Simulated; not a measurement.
# Li2Ir2Sn8, r2SCAN: a self-consistent calculation at fixed positions

Program: an electronic-structure code (development build), plane waves with its own PAW datasets. The cell is a known structure type with other elements put in, then strained and with its atoms displaced. It was generated, and needn't be a real material.

## Input

Lengths are in Å, energies in eV and positions fractional. Keys for the starting density, mixing and convergence are left out.

```yaml
crystal:
  lattice:
    - [-0.000864, 6.575868, -0.003051]
    - [6.567761, -0.000864, 0.000289]
    - [3.283199, 3.290134, -5.665878]
  atoms:
    - { symbol: Li, position: [0.017243, 0.017298, 0.991719] }
    - { symbol: Li, position: [0.503752, 0.524372, 0.990949] }
    - { symbol: Ir, position: [0.226116, 0.216721, 0.4953] }
    - { symbol: Ir, position: [0.756652, 0.738035, 0.507308] }
    - { symbol: Sn, position: [0.696298, 0.552592, 0.257553] }
    - { symbol: Sn, position: [0.507031, 0.026615, 0.272853] }
    - { symbol: Sn, position: [0.034003, 0.202848, 0.253372] }
    - { symbol: Sn, position: [0.192903, 0.69871, 0.291232] }
    - { symbol: Sn, position: [0.789567, 0.287585, 0.752988] }
    - { symbol: Sn, position: [0.951516, 0.802024, 0.729099] }
    - { symbol: Sn, position: [0.477518, 0.990384, 0.717769] }
    - { symbol: Sn, position: [0.301557, 0.475672, 0.743142] }
kpoints:
  mp_grid: { grid: [3, 3, 3], shift: [0.5, 0.0, 0.5] }
magnetization:
  spin_polarized: false
scf:
  occupations: { method: fermi_dirac }
  lower_state_search: "off"
hamiltonian:
  pseudopotentials: { kind: paw }
  xc: r2scan
basis:
  ecutwfc: 500
```

## Result

- Free energy: -72619.1846 eV per cell, -6051.5987 eV per atom (its zero depends on the PAW datasets)
- Energy extrapolated to zero smearing: -72619.1346 eV per cell
- Valence electrons: 152
- k-points at the start of the run: 14
- Spin: not polarised

Electrons near each atom are the smooth valence density's integral over a sphere (radii in Å: Li 1.40, Ir 1.40, Sn 1.40). The spheres may overlap, only waves up to 11 Å⁻¹ are summed, and the values aren't ionic charges.

| Atom | Electrons |
|---|---|
| Li 1 | 2.88 |
| Li 2 | 2.93 |
| Ir 3 | 16.13 |
| Ir 4 | 16.13 |
| Sn 5 | 12.25 |
| Sn 6 | 12.34 |
| Sn 7 | 12.35 |
| Sn 8 | 12.31 |
| Sn 9 | 12.30 |
| Sn 10 | 12.41 |
| Sn 11 | 12.27 |
| Sn 12 | 12.28 |

Long-wave Fourier components of the smooth valence density, as its integral over the cell times exp(-iG·r), in electrons:

| h k l | d, Å | Re | Im |
|---|---|---|---|
| 1 0 1 | 5.689 | -5.91 | 1.33 |
| 1 0 0 | 5.685 | 1.51 | 0.16 |
| 0 1 0 | 5.682 | 3.25 | 0.77 |
| 0 1 1 | 5.682 | -2.79 | -3.84 |
| 0 0 1 | 5.665 | -33.7 | 0.69 |
| 1 -1 0 | 4.648 | 11.7 | -2.71 |
| 1 1 1 | 4.646 | 5.15 | 4.06 |
| 1 -1 1 | 3.594 | -15.8 | 3.14 |
| 1 1 2 | 3.594 | -17.8 | -0.23 |
| 1 -1 -1 | 3.592 | -14.3 | 3.99 |
| 1 1 0 | 3.591 | -18.7 | -3.87 |
| 2 0 1 | 3.288 | -9.04 | -0.29 |
| 0 2 1 | 3.284 | -7.48 | 7.35 |
| 1 0 2 | 3.276 | 6.73 | -0.58 |

This state isn't known to be the ground state.
